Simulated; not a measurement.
# H2BaSb2, Hartree-Fock: a self-consistent calculation at fixed positions

Program: an electronic-structure code (development build), plane waves with its own PAW datasets. The cell is a known structure type with other elements put in, at an estimated volume. It was generated, and needn't be a real material.

## Input

Lengths are in Å, energies in eV and positions fractional. Keys for the starting density, mixing and convergence are left out.

```yaml
crystal:
  lattice:
    - [2.465637, 4.270605, 0.0]
    - [-2.465637, 4.270605, 0.0]
    - [0.0, 0.0, 5.334718]
  atoms:
    - { symbol: H, position: [0.3333, 0.3334, 0.1232] }
    - { symbol: H, position: [0.6667, 0.6666, 0.8768] }
    - { symbol: Ba, position: [0.0, 0.0, 0.0] }
    - { symbol: Sb, position: [0.3333, 0.3334, 0.468] }
    - { symbol: Sb, position: [0.6667, 0.6666, 0.532] }
kpoints:
  mp_grid: { grid: [3, 3, 2], shift: [0, 0, 0] }
magnetization:
  spin_polarized: false
scf:
  occupations: { method: fermi_dirac, width: 0.0475 }
hamiltonian:
  pseudopotentials: { kind: paw }
  xc: hf
basis:
  ecutwfc: 420
```

## Result

The hybrid ran on the mesh above. Its free energy and density were then corrected to a 4×4×4 mesh, by adding the change that a PBE run showed between the two meshes.

- Free energy: -18757.9674 eV per cell, -3751.5935 eV per atom (its zero depends on the PAW datasets)
- Valence electrons: 42
- k-points at the start of the run: 8
- Spin: not polarised

Electrons near each atom are the smooth valence density's integral over a sphere (radii in Å: H 0.66, Ba 1.40, Sb 1.40). The spheres may overlap, only waves up to 11 Å⁻¹ are summed, and the values aren't ionic charges.

| Atom | Electrons |
|---|---|
| H 1 | 0.65 |
| H 2 | 0.65 |
| Ba 3 | 7.29 |
| Sb 4 | 13.14 |
| Sb 5 | 13.14 |

Long-wave Fourier components of the smooth valence density, as its integral over the cell times exp(-iG·r), in electrons:

| h k l | d, Å | Re | Im |
|---|---|---|---|
| 0 0 1 | 5.335 | -16.1 | 0.00 |
| 0 1 0 | 4.271 | -6.64 | 0.00 |
| 1 0 0 | 4.271 | -6.63 | 0.00 |
| 1 1 0 | 4.271 | -6.63 | 0.00 |
| 0 1 1 | 3.334 | 8.75 | 0.00 |
| 0 1 -1 | 3.334 | 16.8 | 0.00 |
| 1 0 1 | 3.334 | 8.72 | 0.00 |
| 1 0 -1 | 3.334 | 16.8 | 0.00 |
| 1 1 1 | 3.334 | 16.8 | 0.00 |
| 1 1 -1 | 3.334 | 8.72 | 0.00 |
| 0 0 2 | 2.667 | 17.5 | 0.00 |
| 1 2 0 | 2.466 | 18.2 | 0.00 |
| 1 -1 0 | 2.466 | 18.2 | 0.00 |
| 2 1 0 | 2.466 | 18.2 | 0.00 |

This state isn't known to be the ground state.
